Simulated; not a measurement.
# HgCl2, r2SCAN: a self-consistent calculation at fixed positions

Program: an electronic-structure code (development build), plane waves with its own PAW datasets. The cell is a known structure type with other elements put in, at an estimated volume. It was generated, and needn't be a real material.

## Input

Lengths are in Å, energies in eV and positions fractional. Keys for the starting density, mixing and convergence are left out.

```yaml
crystal:
  lattice:
    - [3.898749, 0.0, 0.0]
    - [-1.949375, 3.376417, 0.0]
    - [-1.949375, 1.125469, 6.314067]
  atoms:
    - { symbol: Hg, position: [0.0, 0.0, 0.0] }
    - { symbol: Cl, position: [0.58833, 0.41167, 0.765] }
    - { symbol: Cl, position: [0.41167, 0.58833, 0.235] }
kpoints:
  mp_grid: { grid: [5, 5, 3], shift: [0.0, 0.0, 0.5] }
magnetization:
  spin_polarized: false
scf:
  occupations: { method: fermi_dirac, width: 0.0324 }
  lower_state_search: "off"
hamiltonian:
  pseudopotentials: { kind: paw }
  xc: r2scan
basis:
  ecutwfc: 500
```

## Result

- Free energy: -15997.0708 eV per cell, -5332.3569 eV per atom (its zero depends on the PAW datasets)
- Energy extrapolated to zero smearing: -15997.0708 eV per cell
- Valence electrons: 34
- k-points at the start of the run: 24
- Spin: not polarised

Electrons near each atom are the smooth valence density's integral over a sphere (radii in Å: Hg 1.40, Cl 1.28). The spheres may overlap, only waves up to 11 Å⁻¹ are summed, and the values aren't ionic charges.

| Atom | Electrons |
|---|---|
| Hg 1 | 18.38 |
| Cl 2 | 6.17 |
| Cl 3 | 6.17 |

Long-wave Fourier components of the smooth valence density, as the integral over the cell of the density times exp(-iG·r), in electrons:

| h k l | d, Å | Re | Im |
|---|---|---|---|
| 0 0 1 | 6.314 | 18.7 | 0.00 |
| 0 1 0 | 3.324 | 6.69 | 0.00 |
| 1 0 0 | 3.324 | 6.69 | 0.00 |
| 1 -1 -1 | 3.324 | 6.69 | 0.00 |
| 0 1 1 | 3.180 | 16.4 | 0.00 |
| 1 0 -1 | 3.180 | 16.4 | 0.00 |
| 1 -1 0 | 3.180 | 16.4 | 0.00 |
| 0 0 2 | 3.157 | 5.71 | 0.00 |
| 0 1 -1 | 2.749 | 7.84 | 0.00 |
| 1 -1 -2 | 2.749 | 7.84 | 0.00 |
| 1 0 1 | 2.749 | 7.84 | 0.00 |
| 0 1 2 | 2.521 | 15.5 | 0.00 |
| 1 0 -2 | 2.521 | 15.5 | 0.00 |
| 1 -1 1 | 2.521 | 15.5 | 0.00 |

This state isn't known to be the ground state.
